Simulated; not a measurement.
# SiSc2C2, a composed functional: a self-consistent calculation at fixed positions

Program: an electronic-structure code (development build), plane waves with its own PAW datasets. The cell is a known structure type with other elements put in, then strained and with its atoms displaced. It was generated, and needn't be a real material.

## Input

Lengths are in Å, energies in eV and positions fractional. Keys for the starting density, mixing and convergence are left out.

```yaml
crystal:
  lattice:
    - [0.04257, 3.28287, -0.026493]
    - [3.444072, 0.04257, -0.021043]
    - [1.777088, 1.705233, -5.563124]
  atoms:
    - { symbol: Si, position: [0.98046, 0.989458, 0.012878] }
    - { symbol: Sc, position: [0.328192, 0.32621, 0.304549] }
    - { symbol: Sc, position: [0.650014, 0.641771, 0.701675] }
    - { symbol: C, position: [0.132778, 0.127681, 0.726113] }
    - { symbol: C, position: [0.845749, 0.852408, 0.285795] }
kpoints:
  mp_grid: { grid: [6, 6, 3], shift: [0.0, 0.0, 0.0] }
magnetization:
  spin_polarized: false
scf:
  occupations: { method: fermi_dirac }
  lower_state_search: "off"
hamiltonian:
  pseudopotentials: { kind: paw }
  xc:
    exchange: { pbe: { weight: 1.0, kappa: 0.533, mu: 0.1622 } }
    correlation: lda
basis:
  ecutwfc: 420
```

## Result

- Free energy: -5422.1897 eV per cell, -1084.4379 eV per atom (its zero depends on the PAW datasets)
- Energy extrapolated to zero smearing: -5422.1695 eV per cell
- Valence electrons: 34
- k-points at the start of the run: 56
- Spin: not polarised

Electrons near each atom are the smooth valence density's integral over a sphere (radii in Å: Si 1.40, Sc 1.40, C 1.06). The spheres may overlap, only waves up to 11 Å⁻¹ are summed, and the values aren't ionic charges.

| Atom | Electrons |
|---|---|
| Si 1 | 5.40 |
| Sc 2 | 9.82 |
| Sc 3 | 9.81 |
| C 4 | 4.14 |
| C 5 | 4.25 |

Long-wave Fourier components of the smooth valence density, as its integral over the cell times exp(-iG·r), in electrons:

| h k l | d, Å | Re | Im |
|---|---|---|---|
| 0 0 1 | 5.538 | -4.39 | -0.06 |
| 0 1 1 | 3.299 | -3.61 | -0.64 |
| 0 1 0 | 3.277 | -2.50 | -0.43 |
| 1 0 1 | 3.160 | -3.67 | -0.26 |
| 1 0 0 | 3.133 | -2.49 | -0.09 |
| 0 0 2 | 2.769 | -13.0 | 0.55 |
| 0 1 2 | 2.533 | 7.16 | 0.59 |
| 0 1 -1 | 2.503 | 7.38 | 1.00 |
| 1 0 2 | 2.472 | 7.01 | 0.28 |
| 1 0 -1 | 2.434 | 7.19 | 0.66 |
| 1 1 1 | 2.406 | 14.5 | 1.93 |
| 1 -1 0 | 2.346 | 14.1 | -0.28 |
| 1 1 2 | 2.223 | -2.24 | -0.32 |
| 1 1 0 | 2.191 | -4.11 | -0.63 |

This state isn't known to be the ground state.
